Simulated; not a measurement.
# SmBr, a composed functional: a self-consistent calculation at fixed positions

Program: an electronic-structure code (development build), plane waves with its own PAW datasets. The cell is a known structure type with other elements put in, at an estimated volume. It was generated, and needn't be a real material.

## Input

Lengths are in Å, energies in eV and positions fractional. Keys for the starting density, mixing and convergence are left out.

```yaml
crystal:
  lattice:
    - [0.0, 3.084745, 3.084745]
    - [3.084745, 0.0, 3.084745]
    - [3.084745, 3.084745, 0.0]
  atoms:
    - { symbol: Sm, position: [0.5, 0.5, 0.5] }
    - { symbol: Br, position: [0.0, 0.0, 0.0] }
kpoints:
  mp_grid: { grid: [3, 3, 3], shift: [0, 0, 0] }
magnetization:
  spin_polarized: false
scf:
  occupations: { method: gaussian, width: 0.0121 }
hamiltonian:
  pseudopotentials: { kind: paw }
  xc:
    exchange: pbe
    correlation: pbe
    exx: { coeff: 0.428, omega: 0.11 }
basis:
  ecutwfc: 420
```

## Result

The hybrid ran on the mesh above. Its free energy and density were then corrected to a 5×5×5 mesh, by adding the change that a PBE run showed between the two meshes.

- Free energy: -11031.5727 eV per cell, -5515.7864 eV per atom (its zero depends on the PAW datasets)
- Valence electrons: 23
- Spin: not polarised

Electrons near each atom are the smooth valence density's integral over a sphere (radii in Å: Sm 1.40, Br 1.40). The spheres may overlap, only waves up to 11 Å⁻¹ are summed, and the values aren't ionic charges.

| Atom | Electrons |
|---|---|
| Sm 1 | 13.82 |
| Br 2 | 6.19 |

Long-wave Fourier components of the smooth valence density, as its integral over the cell times exp(-iG·r), in electrons:

| h k l | d, Å | Re | Im |
|---|---|---|---|
| 0 0 1 | 3.562 | -6.47 | 0.00 |
| 0 1 0 | 3.562 | -6.44 | 0.00 |
| 1 0 0 | 3.562 | -6.46 | 0.00 |
| 1 1 1 | 3.562 | -6.46 | 0.00 |
| 0 1 1 | 3.085 | 12.0 | 0.00 |
| 1 0 1 | 3.085 | 12.0 | 0.00 |
| 1 1 0 | 3.085 | 12.0 | 0.00 |
| 0 1 -1 | 2.181 | 7.24 | 0.00 |
| 1 0 -1 | 2.181 | 7.25 | 0.00 |
| 1 1 2 | 2.181 | 7.25 | 0.00 |
| 1 2 1 | 2.181 | 7.24 | 0.00 |
| 1 -1 0 | 2.181 | 7.24 | 0.00 |
| 2 1 1 | 2.181 | 7.25 | 0.00 |
| 0 1 2 | 1.860 | -4.17 | 0.00 |

A later search on this cell and these settings reached a state 205 meV per atom lower, so the state above isn't the ground state.
